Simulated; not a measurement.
# FeKS2O8, PBE +U: a self-consistent calculation at fixed positions

Program: an electronic-structure code (development build), plane waves with its own PAW datasets. The cell is a slab in vacuum. It was generated, and needn't be a real material.

## Input

Lengths are in Å, energies in eV and positions fractional. Keys for the starting density, mixing and convergence are left out.

```yaml
crystal:
  lattice:
    - [4.916931, 0.0, 0.0]
    - [2.023327, 4.455355, 0.0]
    - [0.0, 0.0, 21.105317]
  atoms:
    - { symbol: Fe, position: [0.08882, 0.069205, 0.331742], spin: 4.0 }
    - { symbol: K, position: [0.05219, 0.038806, 0.144976] }
    - { symbol: S, position: [0.442439, 0.42533, 0.257291] }
    - { symbol: S, position: [0.643043, 0.623237, 0.031168] }
    - { symbol: O, position: [0.339559, 0.29221, 0.306133] }
    - { symbol: O, position: [0.876845, 0.830803, 0.357975] }
    - { symbol: O, position: [0.373959, 0.351412, 0.192185] }
    - { symbol: O, position: [0.708743, 0.695726, 0.094585] }
    - { symbol: O, position: [0.78005, 0.301094, 0.264147] }
    - { symbol: O, position: [0.761028, 0.301043, 0.022535] }
    - { symbol: O, position: [0.302704, 0.742549, 0.021398] }
    - { symbol: O, position: [0.325368, 0.755761, 0.267063] }
kpoints:
  mp_grid: { grid: [4, 4, 1], shift: [0.0, 0.0, 0.0] }
magnetization:
  spin_polarized: true
scf:
  occupations: { method: gaussian, width: 0.0524 }
hamiltonian:
  pseudopotentials: { kind: paw }
  xc: pbe
  hubbard:
    sites: [{ species: Fe, l: d, u_eff: 6.09 }]
    projectors: all-electron-ortho-atomic
basis:
  ecutwfc: 420
```

## Result

- Free energy: -12351.7623 eV per cell, -1029.3135 eV per atom (its zero depends on the PAW datasets)
- Energy extrapolated to zero smearing: -12351.7564 eV per cell
- Valence electrons: 85
- k-points at the start of the run: 10
- Spin: collinear
- Total spin moment of the cell: about 2.1 μB

Electrons near each atom are the smooth valence density's integral over a sphere (radii in Å: Fe 1.40, K 1.40, S 1.32, O 0.95). The spheres may overlap, only waves up to 11 Å⁻¹ are summed, and the values aren't ionic charges. The spin moments are the program's own, from other spheres that don't overlap.

| Atom | Electrons | Spin moment, μB |
|---|---|---|
| Fe 1 | 15.37 | 3.24 |
| K 2 | 7.80 | 0.00 |
| S 3 | 10.13 | 0.01 |
| S 4 | 8.70 | -0.04 |
| O 5 | 6.06 | -0.01 |
| O 6 | 5.30 | -0.96 |
| O 7 | 5.87 | -0.01 |
| O 8 | 5.88 | -0.06 |
| O 9 | 5.90 | -0.03 |
| O 10 | 5.87 | -0.05 |
| O 11 | 5.72 | -0.07 |
| O 12 | 5.95 | -0.01 |

Eigenvalues of the Hubbard occupation matrices (spin up; spin down):

- Fe 1 3d: 0.95 0.98 0.99 1.00 1.00; 0.03 0.04 0.05 0.13 1.00

Long-wave Fourier components of the smooth valence density, as its integral over the cell times exp(-iG·r), in electrons:

| h k l | d, Å | Re | Im |
|---|---|---|---|
| 0 0 1 | 21.105 | 15.1 | -60.5 |
| 0 0 2 | 10.553 | -18.6 | 2.67 |
| 0 0 3 | 7.035 | 29.8 | 3.31 |
| 0 0 4 | 5.276 | 6.73 | -28.5 |
| 1 0 0 | 4.477 | 4.81 | -6.26 |
| 0 1 0 | 4.455 | 5.32 | -5.51 |
| 1 0 1 | 4.380 | -18.5 | 2.04 |
| 1 0 -1 | 4.380 | 1.12 | 12.5 |
| 0 1 1 | 4.359 | -19.0 | -0.85 |
| 0 1 -1 | 4.359 | -0.43 | 12.5 |
| 0 0 5 | 4.221 | -7.71 | 1.39 |
| 1 1 0 | 4.124 | 23.3 | -12.6 |
| 1 0 2 | 4.121 | 4.42 | 24.1 |
| 1 0 -2 | 4.121 | -8.95 | 5.04 |

This state isn't known to be the ground state.
